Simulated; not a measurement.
# Lu4Ba3O9, a composed functional: a self-consistent calculation at fixed positions

Program: an electronic-structure code (development build), plane waves with its own PAW datasets. The cell is disordered. It was generated, and needn't be a real material.

## Input

Lengths are in Å, energies in eV and positions fractional. Keys for the starting density, mixing and convergence are left out.

```yaml
crystal:
  lattice:
    - [6.35152, -1.27763, 0.823228]
    - [-0.267014, 7.405035, -1.590662]
    - [-0.479487, 0.19354, 5.48596]
  atoms:
    - { symbol: Lu, position: [0.173976, 0.552327, 0.940624] }
    - { symbol: Ba, position: [0.313376, 0.954639, 0.838796] }
    - { symbol: Lu, position: [0.338072, 0.600677, 0.444274] }
    - { symbol: Ba, position: [0.782831, 0.230762, 0.956124] }
    - { symbol: Lu, position: [0.688274, 0.580435, 0.775806] }
    - { symbol: Lu, position: [0.64831, 0.878859, 0.208048] }
    - { symbol: Ba, position: [0.21991, 0.166113, 0.39839] }
    - { symbol: O, position: [0.975003, 0.780524, 0.617942] }
    - { symbol: O, position: [0.695168, 0.617838, 0.349861] }
    - { symbol: O, position: [0.170422, 0.251796, 0.991047] }
    - { symbol: O, position: [0.04882, 0.81866, 0.142665] }
    - { symbol: O, position: [0.978545, 0.99671, 0.043432] }
    - { symbol: O, position: [0.594265, 0.092046, 0.55124] }
    - { symbol: O, position: [0.553143, 0.416096, 0.208625] }
    - { symbol: O, position: [0.895905, 0.54262, 0.226132] }
    - { symbol: O, position: [0.798111, 0.895615, 0.736962] }
kpoints:
  mp_grid: { grid: [3, 3, 4], shift: [0.5, 0.5, 0.5] }
magnetization:
  spin_polarized: false
scf:
  occupations: { method: fermi_dirac, width: 0.0387 }
  lower_state_search: "off"
hamiltonian:
  pseudopotentials: { kind: paw }
  xc: { exchange: { b88: 0.32, slater: 0.68 }, correlation: vwn5 }
basis:
  ecutwfc: 420
```

## Result

- Free energy: -81068.5526 eV per cell, -5066.7845 eV per atom (its zero depends on the PAW datasets)
- Energy extrapolated to zero smearing: -81068.5329 eV per cell
- Valence electrons: 184
- k-points at the start of the run: 18
- Spin: not polarised

Electrons near each atom are the smooth valence density's integral over a sphere (radii in Å: Lu 1.40, Ba 1.40, O 0.95). The spheres may overlap, only waves up to 11 Å⁻¹ are summed, and the values aren't ionic charges.

| Atom | Electrons |
|---|---|
| Lu 1 | 23.10 |
| Ba 2 | 7.64 |
| Lu 3 | 23.11 |
| Ba 4 | 7.62 |
| Lu 5 | 22.91 |
| Lu 6 | 22.98 |
| Ba 7 | 7.49 |
| O 8 | 5.49 |
| O 9 | 5.58 |
| O 10 | 5.60 |
| O 11 | 5.49 |
| O 12 | 5.59 |
| O 13 | 5.56 |
| O 14 | 5.53 |
| O 15 | 5.54 |
| O 16 | 5.49 |

Long-wave Fourier components of the smooth valence density, as its integral over the cell times exp(-iG·r), in electrons:

| h k l | d, Å | Re | Im |
|---|---|---|---|
| 0 1 0 | 7.229 | -27.3 | 43.4 |
| 1 0 0 | 6.320 | -9.88 | 6.65 |
| 1 -1 0 | 5.486 | 14.5 | 24.3 |
| 0 0 1 | 5.428 | 17.4 | -5.05 |
| 0 1 -1 | 4.742 | -1.55 | 7.97 |
| 1 1 0 | 4.260 | -7.18 | 12.6 |
| 1 0 -1 | 4.138 | 25.4 | -6.71 |
| 1 -1 1 | 4.112 | 13.0 | 0.61 |
| 1 0 1 | 4.098 | 23.3 | 11.9 |
| 0 1 1 | 4.027 | 3.68 | -20.6 |
| 1 -1 -1 | 3.647 | -27.7 | 1.29 |
| 0 2 0 | 3.615 | 31.1 | -26.5 |
| 1 -2 0 | 3.542 | 14.4 | -6.07 |
| 1 1 -1 | 3.538 | -20.0 | -3.66 |

This state isn't known to be the ground state.
